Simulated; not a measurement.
# Rb3Na3, a composed functional: a self-consistent calculation at fixed positions

Program: an electronic-structure code (development build), plane waves with its own PAW datasets. The cell is a known structure type with other elements put in, then strained and with its atoms displaced. It was generated, and needn't be a real material.

## Input

Lengths are in Å, energies in eV and positions fractional. Keys for the starting density, mixing and convergence are left out.

```yaml
crystal:
  lattice:
    - [2.191021, 3.782249, -0.016033]
    - [-4.46442, 0.04755, -0.005853]
    - [0.016085, -0.060161, 12.226234]
  atoms:
    - { symbol: Rb, position: [0.002204, 0.017138, 0.435035] }
    - { symbol: Rb, position: [0.95153, 0.953476, 0.789354] }
    - { symbol: Rb, position: [0.936271, 0.913257, 0.097582] }
    - { symbol: Na, position: [0.730809, 0.336354, 0.589423] }
    - { symbol: Na, position: [0.66107, 0.290474, 0.93137] }
    - { symbol: Na, position: [0.651207, 0.352246, 0.28165] }
kpoints:
  mp_grid: { grid: [5, 5, 2], shift: [0.0, 0.5, 0.0] }
magnetization:
  spin_polarized: false
scf:
  occupations: { method: fermi_dirac }
  lower_state_search: "off"
hamiltonian:
  pseudopotentials: { kind: paw }
  xc: { exchange: r2scan, correlation: pbesol }
basis:
  ecutwfc: 500
```

## Result

- Free energy: -14320.6147 eV per cell, -2386.7691 eV per atom (its zero depends on the PAW datasets)
- Energy extrapolated to zero smearing: -14320.5710 eV per cell
- Valence electrons: 54
- k-points at the start of the run: 26
- Spin: not polarised

Electrons near each atom are the smooth valence density's integral over a sphere (radii in Å: Rb 1.40, Na 1.40). The spheres may overlap, only waves up to 11 Å⁻¹ are summed, and the values aren't ionic charges.

| Atom | Electrons |
|---|---|
| Rb 1 | 7.53 |
| Rb 2 | 7.52 |
| Rb 3 | 7.52 |
| Na 4 | 8.31 |
| Na 5 | 8.33 |
| Na 6 | 8.32 |

Long-wave Fourier components of the smooth valence density, as its integral over the cell times exp(-iG·r), in electrons:

| h k l | d, Å | Re | Im |
|---|---|---|---|
| 0 0 1 | 12.226 | 0.04 | -0.28 |
| 0 0 2 | 6.113 | 2.31 | 3.83 |
| 0 0 3 | 4.075 | 0.07 | 6.14 |
| 0 1 0 | 3.887 | 4.96 | -14.9 |
| 1 -1 0 | 3.815 | 2.89 | -16.3 |
| 1 0 0 | 3.805 | 6.18 | 22.2 |
| 0 1 -1 | 3.712 | 1.97 | 1.44 |
| 0 1 1 | 3.696 | 2.83 | 4.77 |
| 1 -1 -1 | 3.644 | 3.87 | 2.20 |
| 1 0 -1 | 3.643 | -0.49 | -1.59 |
| 1 -1 1 | 3.639 | -0.96 | -3.43 |
| 1 0 1 | 3.623 | -2.42 | 2.33 |
| 0 1 -2 | 3.291 | -2.15 | -4.47 |
| 0 1 2 | 3.269 | 5.49 | -0.51 |

This state isn't known to be the ground state.
